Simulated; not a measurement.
# Cm, r2SCAN: a self-consistent calculation at fixed positions

Program: an electronic-structure code (development build), plane waves with its own PAW datasets. The system is an isolated atom, molecule or cluster in a periodic box.

## Input

Lengths are in Å, energies in eV and positions fractional. Keys for the starting density, mixing and convergence are left out.

```yaml
crystal:
  lattice:
    - [11.775446, 0.0, 0.0]
    - [0.0, 9.540723, 0.0]
    - [0.0, 0.0, 11.691389]
  atoms:
    - { symbol: Cm, position: [0.686198, 0.422159, 0.517751] }
kpoints:
  mp_grid: { grid: [1, 1, 1], shift: [0.0, 0.0, 0.0] }
magnetization:
  spin_polarized: false
scf:
  occupations: { method: fermi_dirac, width: 0.0352 }
  lower_state_search: standard
hamiltonian:
  pseudopotentials: { kind: paw }
  xc: r2scan
basis:
  ecutwfc: 500
```

## Result

- Free energy: -16191.4778 eV per cell, -16191.4778 eV per atom (its zero depends on the PAW datasets)
- Energy extrapolated to zero smearing: -16191.4778 eV per cell
- Valence electrons: 18
- k-points at the start of the run: 1
- Spin: not polarised

Electrons near each atom are the smooth valence density's integral over a sphere (radii in Å: Cm 1.40). The spheres may overlap, only waves up to 11 Å⁻¹ are summed, and the values aren't ionic charges.

| Atom | Electrons |
|---|---|
| Cm 1 | 15.43 |

Long-wave Fourier components of the smooth valence density, as its integral over the cell times exp(-iG·r), in electrons:

| h k l | d, Å | Re | Im |
|---|---|---|---|
| 1 0 0 | 11.775 | -6.64 | 15.7 |
| 0 0 1 | 11.691 | -16.9 | 1.89 |
| 0 1 0 | 9.541 | -14.6 | -7.78 |
| 1 0 1 | 8.297 | 4.61 | -15.5 |
| 1 0 -1 | 8.297 | 7.93 | -14.1 |
| 1 1 0 | 7.413 | 12.2 | -9.92 |
| 1 -1 0 | 7.413 | -1.39 | -15.7 |
| 0 1 1 | 7.392 | 14.6 | 5.81 |
| 0 1 -1 | 7.392 | 13.0 | 8.90 |
| 1 1 1 | 6.261 | -10.6 | 10.7 |
| 1 1 -1 | 6.261 | -12.7 | 8.11 |
| 1 -1 1 | 6.261 | 2.98 | 14.7 |
| 1 -1 -1 | 6.261 | -0.35 | 15.0 |
| 2 0 0 | 5.888 | -10.3 | -10.6 |

This state isn't known to be the ground state.
